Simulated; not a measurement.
# Si4NdRu2, PBEsol: a self-consistent calculation at fixed positions

Program: an electronic-structure code (development build), plane waves with its own PAW datasets. The cell is a crystal's, with a point defect. It was generated, and needn't be a real material.

## Input

Lengths are in Å, energies in eV and positions fractional. Keys for the starting density, mixing and convergence are left out.

```yaml
crystal:
  lattice:
    - [4.470532, 0.033976, 0.035192]
    - [0.030802, 4.063811, -0.038748]
    - [-1.685769, -0.090454, 8.186862]
  atoms:
    - { symbol: Si, position: [0.044739, 0.256228, 0.096275] }
    - { symbol: Si, position: [0.963411, 0.734152, 0.911955] }
    - { symbol: Si, position: [0.671982, 0.247325, 0.491375] }
    - { symbol: Si, position: [0.326814, 0.735753, 0.515171] }
    - { symbol: Nd, position: [0.589954, 0.729461, 0.205481] }
    - { symbol: Ru, position: [0.106912, 0.2698, 0.389796] }
    - { symbol: Ru, position: [0.883718, 0.739406, 0.622995] }
kpoints:
  mp_grid: { grid: [4, 5, 3], shift: [0.5, 0.0, 0.0] }
magnetization:
  spin_polarized: false
scf:
  occupations: { method: fermi_dirac }
  lower_state_search: "off"
hamiltonian:
  pseudopotentials: { kind: paw }
  xc: pbesol
basis:
  ecutwfc: 420
```

## Result

- Free energy: -21355.0661 eV per cell, -3050.7237 eV per atom (its zero depends on the PAW datasets)
- Energy extrapolated to zero smearing: -21354.7211 eV per cell
- Valence electrons: 62
- k-points at the start of the run: 30
- Spin: not polarised

Electrons near each atom are the smooth valence density's integral over a sphere (radii in Å: Si 1.40, Nd 1.40, Ru 1.40). The spheres may overlap, only waves up to 11 Å⁻¹ are summed, and the values aren't ionic charges.

| Atom | Electrons |
|---|---|
| Si 1 | 3.35 |
| Si 2 | 3.19 |
| Si 3 | 3.90 |
| Si 4 | 3.84 |
| Nd 5 | 11.52 |
| Ru 6 | 15.51 |
| Ru 7 | 15.38 |

Long-wave Fourier components of the smooth valence density, as its integral over the cell times exp(-iG·r), in electrons:

| h k l | d, Å | Re | Im |
|---|---|---|---|
| 0 0 1 | 8.199 | -19.8 | -11.0 |
| 1 0 0 | 4.386 | 13.3 | 5.47 |
| 1 0 -1 | 4.222 | -4.60 | -6.21 |
| 0 0 2 | 4.099 | 0.35 | -5.09 |
| 0 1 0 | 4.063 | -3.91 | 8.67 |
| 0 1 -1 | 3.668 | 10.6 | 1.42 |
| 0 1 1 | 3.613 | -7.96 | 4.05 |
| 1 0 1 | 3.589 | -16.2 | 7.59 |
| 1 0 -2 | 3.334 | -7.77 | -7.77 |
| 1 1 0 | 2.997 | -15.3 | -5.77 |
| 1 -1 0 | 2.964 | 13.5 | 5.61 |
| 1 1 -1 | 2.958 | 22.5 | -3.50 |
| 0 1 -2 | 2.914 | -20.1 | -6.51 |
| 1 -1 -1 | 2.898 | -20.6 | 3.21 |

This state isn't known to be the ground state.
